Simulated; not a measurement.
# Ga8Ca4Al8, PBE: a self-consistent calculation at fixed positions

Program: an electronic-structure code (development build), plane waves with its own PAW datasets. The cell is a slab in vacuum. It was generated, and needn't be a real material.

## Input

Lengths are in Å, energies in eV and positions fractional. Keys for the starting density, mixing and convergence are left out.

```yaml
crystal:
  lattice:
    - [6.283783, 0.0, 0.0]
    - [1.465674, -4.020532, 0.0]
    - [0.0, 0.0, 26.599522]
  atoms:
    - { symbol: Ga, position: [0.328538, 0.452421, 0.067866] }
    - { symbol: Ga, position: [0.585461, 0.19596, 0.224168] }
    - { symbol: Ga, position: [0.87307, 0.026484, 0.365624] }
    - { symbol: Ga, position: [0.158522, 0.933286, 0.542396] }
    - { symbol: Ga, position: [0.027735, 0.451802, 0.110496] }
    - { symbol: Ga, position: [0.174263, 0.4347, 0.259391] }
    - { symbol: Ga, position: [0.506934, 0.235691, 0.421666] }
    - { symbol: Ga, position: [0.761797, 0.145836, 0.555961] }
    - { symbol: Ca, position: [0.037375, 0.9854, 0.006948] }
    - { symbol: Ca, position: [0.224717, 0.79729, 0.166549] }
    - { symbol: Ca, position: [0.552164, 0.762015, 0.314637] }
    - { symbol: Ca, position: [0.885014, 0.510161, 0.47192] }
    - { symbol: Al, position: [0.732583, 0.111696, 0.134019] }
    - { symbol: Al, position: [0.977187, 0.017896, 0.297061] }
    - { symbol: Al, position: [0.257575, 0.85814, 0.435429] }
    - { symbol: Al, position: [0.526782, 0.715389, 0.584982] }
    - { symbol: Al, position: [0.581644, 0.726969, 0.05527] }
    - { symbol: Al, position: [0.849737, 0.608323, 0.20011] }
    - { symbol: Al, position: [0.129585, 0.404842, 0.361693] }
    - { symbol: Al, position: [0.37389, 0.331979, 0.505306] }
kpoints:
  mp_grid: { grid: [3, 5, 1], shift: [0.0, 0.0, 0.0] }
magnetization:
  spin_polarized: false
scf:
  occupations: { method: fermi_dirac }
  lower_state_search: "off"
hamiltonian:
  pseudopotentials: { kind: paw }
  xc: pbe
basis:
  ecutwfc: 420
```

## Result

- Free energy: -41830.3923 eV per cell, -2091.5196 eV per atom (its zero depends on the PAW datasets)
- Energy extrapolated to zero smearing: -41830.2658 eV per cell
- Valence electrons: 168
- k-points at the start of the run: 8
- Spin: not polarised

Electrons near each atom are the smooth valence density's integral over a sphere (radii in Å: Ga 1.40, Ca 1.40, Al 1.40). The spheres may overlap, only waves up to 11 Å⁻¹ are summed, and the values aren't ionic charges.

| Atom | Electrons |
|---|---|
| Ga 1 | 12.31 |
| Ga 2 | 12.09 |
| Ga 3 | 12.50 |
| Ga 4 | 12.17 |
| Ga 5 | 12.27 |
| Ga 6 | 12.19 |
| Ga 7 | 12.19 |
| Ga 8 | 12.11 |
| Ca 9 | 8.32 |
| Ca 10 | 8.57 |
| Ca 11 | 8.40 |
| Ca 12 | 8.45 |
| Al 13 | 1.99 |
| Al 14 | 2.62 |
| Al 15 | 2.02 |
| Al 16 | 1.92 |
| Al 17 | 1.93 |
| Al 18 | 2.16 |
| Al 19 | 2.07 |
| Al 20 | 2.17 |

Long-wave Fourier components of the smooth valence density, as its integral over the cell times exp(-iG·r), in electrons:

| h k l | d, Å | Re | Im |
|---|---|---|---|
| 0 0 1 | 26.599 | -25.7 | -77.6 |
| 0 0 2 | 13.300 | 22.1 | -17.6 |
| 0 0 3 | 8.867 | -13.2 | -3.52 |
| 0 0 4 | 6.650 | 8.64 | -25.1 |
| 1 0 0 | 5.904 | 11.7 | -7.61 |
| 1 0 1 | 5.763 | -1.68 | -21.4 |
| 1 0 -1 | 5.763 | 12.5 | -23.7 |
| 1 0 2 | 5.396 | -4.35 | -9.96 |
| 1 0 -2 | 5.396 | 30.3 | 8.89 |
| 0 0 5 | 5.320 | 1.43 | 3.66 |
| 1 0 3 | 4.914 | -6.95 | 1.93 |
| 1 0 -3 | 4.914 | 2.10 | 6.00 |
| 0 0 6 | 4.433 | -19.9 | -21.5 |
| 1 0 4 | 4.415 | -7.70 | -19.1 |

This state isn't known to be the ground state.
